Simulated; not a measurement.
# Rh12Y, r2SCAN: a self-consistent calculation at fixed positions

Program: an electronic-structure code (development build), plane waves with its own PAW datasets. The cell is a known structure type with other elements put in, at an estimated volume. It was generated, and needn't be a real material.

## Input

Lengths are in Å, energies in eV and positions fractional. Keys for the starting density, mixing and convergence are left out.

```yaml
crystal:
  lattice:
    - [0.0, 0.0, 4.744545]
    - [4.281215, -4.281215, 2.372272]
    - [4.281215, 4.281215, -2.372272]
  atoms:
    - { symbol: Rh, position: [0.5, 0.777, 0.777] }
    - { symbol: Rh, position: [0.277, 0.223, 0.777] }
    - { symbol: Rh, position: [0.5, 0.223, 0.223] }
    - { symbol: Rh, position: [0.723, 0.777, 0.223] }
    - { symbol: "Y", position: [0.0, 0.0, 0.0] }
    - { symbol: Rh, position: [0.5, 0.0, 0.5] }
    - { symbol: Rh, position: [0.5, 0.5, 0.0] }
    - { symbol: Rh, position: [0.0, 0.0, 0.5] }
    - { symbol: Rh, position: [0.0, 0.5, 0.0] }
    - { symbol: Rh, position: [0.0, 0.361, 0.361] }
    - { symbol: Rh, position: [0.361, 0.639, 0.361] }
    - { symbol: Rh, position: [0.0, 0.639, 0.639] }
    - { symbol: Rh, position: [0.639, 0.361, 0.639] }
kpoints:
  mp_grid: { grid: [4, 3, 3], shift: [0.0, 0.0, 0.0] }
magnetization:
  spin_polarized: false
scf:
  occupations: { method: fermi_dirac }
  lower_state_search: "off"
hamiltonian:
  pseudopotentials: { kind: paw }
  xc: r2scan
basis:
  ecutwfc: 500
```

## Result

- Free energy: -80840.7996 eV per cell, -6218.5230 eV per atom (its zero depends on the PAW datasets)
- Energy extrapolated to zero smearing: -80840.5335 eV per cell
- Valence electrons: 215
- k-points at the start of the run: 14
- Spin: not polarised

Electrons near each atom are the smooth valence density's integral over a sphere (radii in Å: Rh 1.40, Y 1.40). The spheres may overlap, only waves up to 11 Å⁻¹ are summed, and the values aren't ionic charges.

| Atom | Electrons |
|---|---|
| Rh 1 | 16.84 |
| Rh 2 | 16.84 |
| Rh 3 | 16.84 |
| Rh 4 | 16.84 |
| Y 5 | 8.92 |
| Rh 6 | 17.10 |
| Rh 7 | 17.10 |
| Rh 8 | 17.10 |
| Rh 9 | 17.10 |
| Rh 10 | 16.68 |
| Rh 11 | 16.68 |
| Rh 12 | 16.68 |
| Rh 13 | 16.68 |

Long-wave Fourier components of the smooth valence density, as its integral over the cell times exp(-iG·r), in electrons:

| h k l | d, Å | Re | Im |
|---|---|---|---|
| 0 0 1 | 6.055 | -19.6 | 0.00 |
| 0 1 0 | 6.055 | -19.6 | 0.00 |
| 0 1 1 | 4.281 | -22.5 | 0.00 |
| 0 1 -1 | 4.281 | -22.5 | 0.00 |
| 1 0 0 | 4.150 | -14.3 | 0.00 |
| 1 0 -1 | 4.150 | -14.3 | 0.00 |
| 1 1 0 | 4.150 | -14.3 | 0.00 |
| 1 1 -1 | 4.150 | -14.3 | 0.00 |
| 0 0 2 | 3.027 | 0.02 | 0.00 |
| 0 2 0 | 3.027 | 0.02 | 0.00 |
| 1 0 1 | 2.980 | 4.19 | 0.00 |
| 1 0 -2 | 2.980 | 4.18 | 0.00 |
| 1 1 1 | 2.980 | 4.19 | 0.00 |
| 1 1 -2 | 2.980 | 4.18 | 0.00 |

This state isn't known to be the ground state.
